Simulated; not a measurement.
# As2Cs2H4O8S4CdAl2, r2SCAN: a self-consistent calculation at fixed positions

Program: an electronic-structure code (development build), plane waves with its own PAW datasets. The cell is a stack of two films. It was generated, and needn't be a real material.

## Input

Lengths are in Å, energies in eV and positions fractional. Keys for the starting density, mixing and convergence are left out.

```yaml
crystal:
  lattice:
    - [6.197564, -0.032332, -0.011094]
    - [-2.504289, 6.070166, -0.020879]
    - [-0.020254, -0.047117, 11.330935]
  atoms:
    - { symbol: As, position: [0.380473, 0.680872, 0.016381] }
    - { symbol: As, position: [0.760477, 0.305102, 0.157749] }
    - { symbol: Cs, position: [0.150513, 0.925533, 0.292727] }
    - { symbol: Cs, position: [0.525762, 0.557006, 0.436448] }
    - { symbol: H, position: [0.993393, 0.364059, 0.384034] }
    - { symbol: H, position: [0.418387, 0.361542, 0.064564] }
    - { symbol: H, position: [0.968295, 0.5246, 0.002967] }
    - { symbol: H, position: [0.679345, 0.950197, 0.162064] }
    - { symbol: O, position: [0.492093, 0.76132, 0.168865] }
    - { symbol: O, position: [0.149845, 0.72112, 0.001569] }
    - { symbol: O, position: [0.510497, 0.268013, 0.178395] }
    - { symbol: O, position: [0.893113, 0.470034, 0.282703] }
    - { symbol: O, position: [0.060998, 0.31961, 0.463789] }
    - { symbol: O, position: [0.861264, 0.930729, 0.56816] }
    - { symbol: O, position: [0.83445, 0.407344, 0.00456] }
    - { symbol: O, position: [0.804695, 0.078015, 0.171112] }
    - { symbol: S, position: [0.401721, 0.399915, 0.949861] }
    - { symbol: S, position: [0.482734, 0.579942, 0.677272] }
    - { symbol: S, position: [0.793506, 0.182622, 0.776643] }
    - { symbol: S, position: [0.115383, 0.806879, 0.859785] }
    - { symbol: Cd, position: [0.58588, 0.268537, 0.634397] }
    - { symbol: Al, position: [0.892435, 0.881907, 0.726216] }
    - { symbol: Al, position: [0.195902, 0.490259, 0.81485] }
kpoints:
  mp_grid: { grid: [3, 3, 2], shift: [0.0, 0.5, 0.5] }
magnetization:
  spin_polarized: false
scf:
  occupations: { method: fermi_dirac }
  lower_state_search: "off"
hamiltonian:
  pseudopotentials: { kind: paw }
  xc: r2scan
basis:
  ecutwfc: 500
```

## Result

- Free energy: -38674.6932 eV per cell, -1681.5084 eV per atom (its zero depends on the PAW datasets)
- Energy extrapolated to zero smearing: -38674.5390 eV per cell
- Valence electrons: 150
- k-points at the start of the run: 9
- Spin: not polarised

Electrons near each atom are the smooth valence density's integral over a sphere (radii in Å: As 1.40, Cs 1.40, H 0.66, O 0.95, S 1.32, Cd 1.40, Al 1.40). The spheres may overlap, only waves up to 11 Å⁻¹ are summed, and the values aren't ionic charges.

| Atom | Electrons |
|---|---|
| As 1 | 15.94 |
| As 2 | 17.28 |
| Cs 3 | 6.70 |
| Cs 4 | 6.75 |
| H 5 | 0.83 |
| H 6 | 0.74 |
| H 7 | 1.41 |
| H 8 | 1.34 |
| O 9 | 5.65 |
| O 10 | 6.11 |
| O 11 | 6.07 |
| O 12 | 5.70 |
| O 13 | 5.59 |
| O 14 | 5.51 |
| O 15 | 5.97 |
| O 16 | 6.14 |
| S 17 | 5.87 |
| S 18 | 5.47 |
| S 19 | 5.42 |
| S 20 | 5.76 |
| Cd 21 | 18.75 |
| Al 22 | 2.47 |
| Al 23 | 2.26 |

Long-wave Fourier components of the smooth valence density, as its integral over the cell times exp(-iG·r), in electrons:

| h k l | d, Å | Re | Im |
|---|---|---|---|
| 0 0 1 | 11.331 | 16.9 | -10.9 |
| 0 1 0 | 6.057 | -22.3 | -16.8 |
| 1 0 0 | 5.717 | -17.3 | 18.6 |
| 0 0 2 | 5.665 | 3.31 | -32.3 |
| 0 1 -1 | 5.360 | -8.74 | 14.8 |
| 0 1 1 | 5.323 | -8.51 | 18.2 |
| 1 -1 0 | 5.304 | -23.6 | -2.04 |
| 1 0 -1 | 5.117 | -6.72 | -3.37 |
| 1 0 1 | 5.091 | 2.45 | -18.1 |
| 1 -1 1 | 4.806 | -19.1 | 19.6 |
| 1 -1 -1 | 4.801 | -28.5 | -3.17 |
| 0 1 -2 | 4.155 | 7.13 | 20.4 |
| 0 1 2 | 4.120 | -37.3 | 12.8 |
| 1 0 -2 | 4.037 | -29.7 | -44.7 |

This state isn't known to be the ground state.
